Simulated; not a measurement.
# HfCo, HSE06 with spin-orbit coupling: a self-consistent calculation at fixed positions

Program: an electronic-structure code (development build), plane waves with its own PAW datasets. The cell matches entry 1525530 of the Crystallography Open Database, at 1.031 times its volume per atom.

## Input

Lengths are in Å, energies in eV and positions fractional. Keys for the starting density, mixing and convergence are left out.

```yaml
crystal:
  lattice:
    - [3.196074, 0.0, 0.0]
    - [0.0, 3.196074, 0.0]
    - [0.0, 0.0, 3.196074]
  atoms:
    - { symbol: Hf, position: [0.5, 0.5, 0.5] }
    - { symbol: Co, position: [0.0, 0.0, 0.0], spin: 3, spin_axis: [0.0, 0.0, 1.0] }
kpoints:
  mp_grid: { grid: [6, 6, 6], shift: [0, 0, 0] }
magnetization:
  noncollinear: true
  spin_orbit: true
scf:
  occupations: { method: gaussian, width: 0.0596 }
hamiltonian:
  pseudopotentials: { kind: paw_fr }
  xc: hse06
basis:
  ecutwfc: 420
```

## Result

- Free energy: -20848.6546 eV per cell, -10424.3273 eV per atom (its zero depends on the PAW datasets)
- Energy extrapolated to zero smearing: -20848.6544 eV per cell
- Valence electrons: 43
- k-points at the start of the run: 40
- Spin: spinor wavefunctions
- Total spin moment of the cell: about (0.0, 0.0, 1.0) μB

Electrons near each atom are the smooth valence density's integral over a sphere (radii in Å: Hf 1.40, Co 1.39). The spheres may overlap, only waves up to 11 Å⁻¹ are summed, and the values aren't ionic charges. The spin moments are the program's own, under a smooth weight round each atom that overlaps its neighbours', so an atom can show some of a neighbour's spin and they needn't add up to the total.

| Atom | Electrons | Spin moment (x, y, z), μB |
|---|---|---|
| Hf 1 | 23.99 | 0.00, 0.00, -0.28 |
| Co 2 | 16.77 | 0.00, 0.00, 1.62 |

Long-wave Fourier components of the smooth valence density, as its integral over the cell times exp(-iG·r), in electrons:

| h k l | d, Å | Re | Im |
|---|---|---|---|
| 0 0 1 | 3.196 | -5.02 | 0.00 |
| 0 1 0 | 3.196 | -5.02 | 0.00 |
| 1 0 0 | 3.196 | -5.02 | 0.00 |
| 0 1 1 | 2.260 | 24.3 | 0.00 |
| 0 1 -1 | 2.260 | 24.3 | 0.00 |
| 1 0 1 | 2.260 | 24.3 | 0.00 |
| 1 0 -1 | 2.260 | 24.3 | 0.00 |
| 1 1 0 | 2.260 | 24.3 | 0.00 |
| 1 -1 0 | 2.260 | 24.3 | 0.00 |
| 1 1 1 | 1.845 | -2.19 | 0.00 |
| 1 1 -1 | 1.845 | -2.19 | 0.00 |
| 1 -1 1 | 1.845 | -2.19 | 0.00 |
| 1 -1 -1 | 1.845 | -2.19 | 0.00 |
| 0 0 2 | 1.598 | 16.4 | 0.00 |

This state isn't known to be the ground state.
